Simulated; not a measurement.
# I8Ga4, r2SCAN: a self-consistent calculation at fixed positions

Program: an electronic-structure code (development build), plane waves with its own PAW datasets. The cell is a known structure type with other elements put in, at an estimated volume. It was generated, and needn't be a real material.

## Input

Lengths are in Å, energies in eV and positions fractional. Keys for the starting density, mixing and convergence are left out.

```yaml
crystal:
  lattice:
    - [6.794108, 0.0, 0.0]
    - [0.0, 8.733831, 0.0]
    - [-1.628727, 0.0, 6.784135]
  atoms:
    - { symbol: I, position: [0.017, 0.085, 0.269] }
    - { symbol: I, position: [0.983, 0.585, 0.231] }
    - { symbol: I, position: [0.983, 0.915, 0.731] }
    - { symbol: I, position: [0.017, 0.415, 0.769] }
    - { symbol: I, position: [0.54, 0.332, 0.263] }
    - { symbol: I, position: [0.46, 0.832, 0.237] }
    - { symbol: I, position: [0.46, 0.668, 0.737] }
    - { symbol: I, position: [0.54, 0.168, 0.763] }
    - { symbol: Ga, position: [0.236, 0.628, 0.997] }
    - { symbol: Ga, position: [0.764, 0.128, 0.503] }
    - { symbol: Ga, position: [0.764, 0.372, 0.003] }
    - { symbol: Ga, position: [0.236, 0.872, 0.497] }
kpoints:
  mp_grid: { grid: [3, 2, 3], shift: [0.0, 0.5, 0.0] }
magnetization:
  spin_polarized: false
scf:
  occupations: { method: gaussian, width: 0.035 }
  lower_state_search: "off"
hamiltonian:
  pseudopotentials: { kind: paw }
  xc: r2scan
basis:
  ecutwfc: 500
```

## Result

- Free energy: -75386.5796 eV per cell, -6282.2150 eV per atom (its zero depends on the PAW datasets)
- Energy extrapolated to zero smearing: -75386.5772 eV per cell
- Valence electrons: 188
- k-points at the start of the run: 5
- Spin: not polarised

Electrons near each atom are the smooth valence density's integral over a sphere (radii in Å: I 1.40, Ga 1.40). The spheres may overlap, only waves up to 11 Å⁻¹ are summed, and the values aren't ionic charges.

| Atom | Electrons |
|---|---|
| I 1 | 15.17 |
| I 2 | 15.17 |
| I 3 | 15.17 |
| I 4 | 15.17 |
| I 5 | 15.15 |
| I 6 | 15.15 |
| I 7 | 15.15 |
| I 8 | 15.15 |
| Ga 9 | 11.92 |
| Ga 10 | 11.92 |
| Ga 11 | 11.92 |
| Ga 12 | 11.92 |

Long-wave Fourier components of the smooth valence density, as its integral over the cell times exp(-iG·r), in electrons:

| h k l | d, Å | Re | Im |
|---|---|---|---|
| 1 0 0 | 6.606 | 5.72 | 0.00 |
| 0 1 1 | 5.358 | -34.5 | 0.00 |
| 0 1 -1 | 5.358 | -34.5 | 0.00 |
| 1 1 0 | 5.269 | 41.1 | 0.00 |
| 1 -1 0 | 5.269 | -41.1 | 0.00 |
| 1 1 -1 | 4.596 | 1.75 | 0.00 |
| 1 -1 -1 | 4.596 | 1.75 | 0.00 |
| 0 2 0 | 4.367 | -3.27 | 0.00 |
| 1 1 1 | 3.830 | -20.2 | 0.00 |
| 1 -1 1 | 3.830 | -20.2 | 0.00 |
| 0 2 1 | 3.672 | -0.06 | 0.00 |
| 0 2 -1 | 3.672 | 0.06 | 0.00 |
| 1 2 0 | 3.643 | 45.7 | 0.00 |
| 1 -2 0 | 3.643 | 45.7 | 0.00 |

This state isn't known to be the ground state.
